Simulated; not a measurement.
# O6V2Cu2, r2SCAN +U: a self-consistent calculation at fixed positions

Program: an electronic-structure code (development build), plane waves with its own PAW datasets. The cell matches entry 1526340 of the Crystallography Open Database, at 1.002 times its volume per atom. It carries a charge of +1 e.

## Input

Lengths are in Å, energies in eV and positions fractional. Keys for the starting density, mixing and convergence are left out.

```yaml
crystal:
  lattice:
    - [2.55965109, 1.14727765, 4.13202648]
    - [2.37535669, 4.85514687, 0.0]
    - [7.37463738, -1.14727765, -4.13202648]
  atoms:
    - { symbol: O, position: [0.16315, 0.2248, 0.19145] }
    - { symbol: O, position: [0.66315, 0.2248, 0.69145] }
    - { symbol: V, position: [0.03035, 0.9368, 0.17835], spin: 2.0 }
    - { symbol: V, position: [0.53035, 0.9368, 0.67835], spin: 2.0 }
    - { symbol: O, position: [0.287, 0.7636, 0.7242] }
    - { symbol: O, position: [0.787, 0.7636, 0.2242] }
    - { symbol: O, position: [0.24035, 0.7679, 0.03305] }
    - { symbol: O, position: [0.74035, 0.7679, 0.53305] }
    - { symbol: Cu, position: [0.2913, 0.429, 0.9301], spin: 1.0 }
    - { symbol: Cu, position: [0.7913, 0.429, 0.4301], spin: 1.0 }
kpoints:
  mp_grid: { grid: [4, 4, 3], shift: [0.5, 0.5, 0.0] }
magnetization:
  spin_polarized: true
scf:
  occupations: { method: fermi_dirac }
hamiltonian:
  pseudopotentials: { kind: paw }
  xc: r2scan
  hubbard:
    projectors: all-electron-ortho-atomic
    sites:
      - { species: Cu, l: d, u_eff: 4.75 }
      - { species: V, l: d, u_eff: 1.84 }
total_charge: 1
basis:
  ecutwfc: 500
```

## Result

- Free energy: -22495.7732 eV per cell, -2249.5773 eV per atom (its zero depends on the PAW datasets)
- Energy extrapolated to zero smearing: -22495.7118 eV per cell
- Valence electrons: 99
- k-points at the start of the run: 24
- Spin: collinear
- Total spin moment of the cell: about -1.0 μB

Electrons near each atom are the smooth valence density's integral over a sphere (radii in Å: O 0.95, V 1.40, Cu 1.40). The spheres may overlap, only waves up to 11 Å⁻¹ are summed, and the values aren't ionic charges. The spin moments are the program's own, from other spheres that don't overlap.

| Atom | Electrons | Spin moment, μB |
|---|---|---|
| O 1 | 5.39 | -0.60 |
| O 2 | 5.39 | -0.60 |
| V 3 | 12.63 | 0.94 |
| V 4 | 12.63 | 0.94 |
| O 5 | 5.51 | -0.43 |
| O 6 | 5.51 | -0.43 |
| O 7 | 5.51 | -0.48 |
| O 8 | 5.51 | -0.48 |
| Cu 9 | 17.92 | -0.21 |
| Cu 10 | 17.92 | -0.21 |

Long-wave Fourier components of the smooth valence density, as the integral over the cell of the density times exp(-iG·r), in electrons:

| h k l | d, Å | Re | Im |
|---|---|---|---|
| 0 1 0 | 4.678 | -7.50 | 4.40 |
| 1 0 -1 | 4.132 | -5.87 | -13.6 |
| 0 0 2 | 4.092 | 0.57 | -4.97 |
| 1 1 1 | 4.092 | -4.70 | 23.8 |
| 1 0 1 | 3.749 | 12.9 | -67.6 |
| 0 1 2 | 3.628 | -12.7 | -42.4 |
| 1 1 -1 | 3.614 | 20.6 | 30.7 |
| 1 -1 -1 | 2.753 | 33.5 | 32.5 |
| 0 1 -2 | 2.723 | -40.3 | 26.5 |
| 1 2 1 | 2.676 | 34.8 | -3.21 |
| 2 1 0 | 2.495 | 29.5 | -13.5 |
| 1 1 3 | 2.482 | -26.6 | -8.61 |
| 1 0 -3 | 2.459 | -36.3 | -7.02 |
| 1 -1 1 | 2.397 | 2.71 | -1.46 |

This state isn't known to be the ground state.
